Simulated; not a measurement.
# Si2Pt2, PBE: a self-consistent calculation at fixed positions

Program: an electronic-structure code (development build), plane waves with its own PAW datasets. The cell is a crystal's, with a point defect. It was generated, and needn't be a real material.

## Input

Lengths are in Å, energies in eV and positions fractional. Keys for the starting density, mixing and convergence are left out.

```yaml
crystal:
  lattice:
    - [0.016886, 4.227701, -0.022462]
    - [4.079494, 0.016886, -0.009576]
    - [2.059541, 2.148917, -5.011167]
  atoms:
    - { symbol: Si, position: [0.376814, 0.364002, 0.247395] }
    - { symbol: Si, position: [0.628049, 0.628984, 0.735554] }
    - { symbol: Pt, position: [0.743967, 0.238113, 0.526033] }
    - { symbol: Pt, position: [0.252459, 0.772269, 0.500034] }
kpoints:
  mp_grid: { grid: [5, 5, 4], shift: [0.0, 0.5, 0.5] }
magnetization:
  spin_polarized: false
scf:
  occupations: { method: methfessel_paxton, width: 0.0131 }
  lower_state_search: "off"
hamiltonian:
  pseudopotentials: { kind: paw }
  xc: pbe
basis:
  ecutwfc: 420
```

## Result

- Free energy: -26318.7799 eV per cell, -6579.6950 eV per atom (its zero depends on the PAW datasets)
- Energy extrapolated to zero smearing: -26318.7799 eV per cell
- Valence electrons: 44
- k-points at the start of the run: 50
- Spin: not polarised

Electrons near each atom are the smooth valence density's integral over a sphere (radii in Å: Si 1.40, Pt 1.40). The spheres may overlap, only waves up to 11 Å⁻¹ are summed, and the values aren't ionic charges.

| Atom | Electrons |
|---|---|
| Si 1 | 3.57 |
| Si 2 | 3.92 |
| Pt 3 | 17.20 |
| Pt 4 | 17.19 |

Long-wave Fourier components of the smooth valence density, as its integral over the cell times exp(-iG·r), in electrons:

| h k l | d, Å | Re | Im |
|---|---|---|---|
| 0 0 1 | 4.995 | -29.6 | 2.42 |
| 1 0 1 | 3.908 | -3.93 | 0.00 |
| 1 0 0 | 3.878 | -3.23 | 0.04 |
| 0 1 1 | 3.783 | -3.08 | -0.11 |
| 0 1 0 | 3.771 | 0.53 | -0.13 |
| 1 1 1 | 2.947 | -19.2 | 2.36 |
| 1 -1 0 | 2.924 | -19.1 | -1.02 |
| 1 0 2 | 2.630 | 3.60 | -0.32 |
| 1 0 -1 | 2.603 | 3.02 | 0.15 |
| 0 1 2 | 2.585 | -0.13 | 0.32 |
| 0 1 -1 | 2.574 | -2.55 | -0.16 |
| 1 1 2 | 2.550 | 17.9 | -3.37 |
| 1 -1 1 | 2.528 | 17.7 | -0.64 |
| 1 1 0 | 2.527 | 17.8 | -0.43 |

This state isn't known to be the ground state.
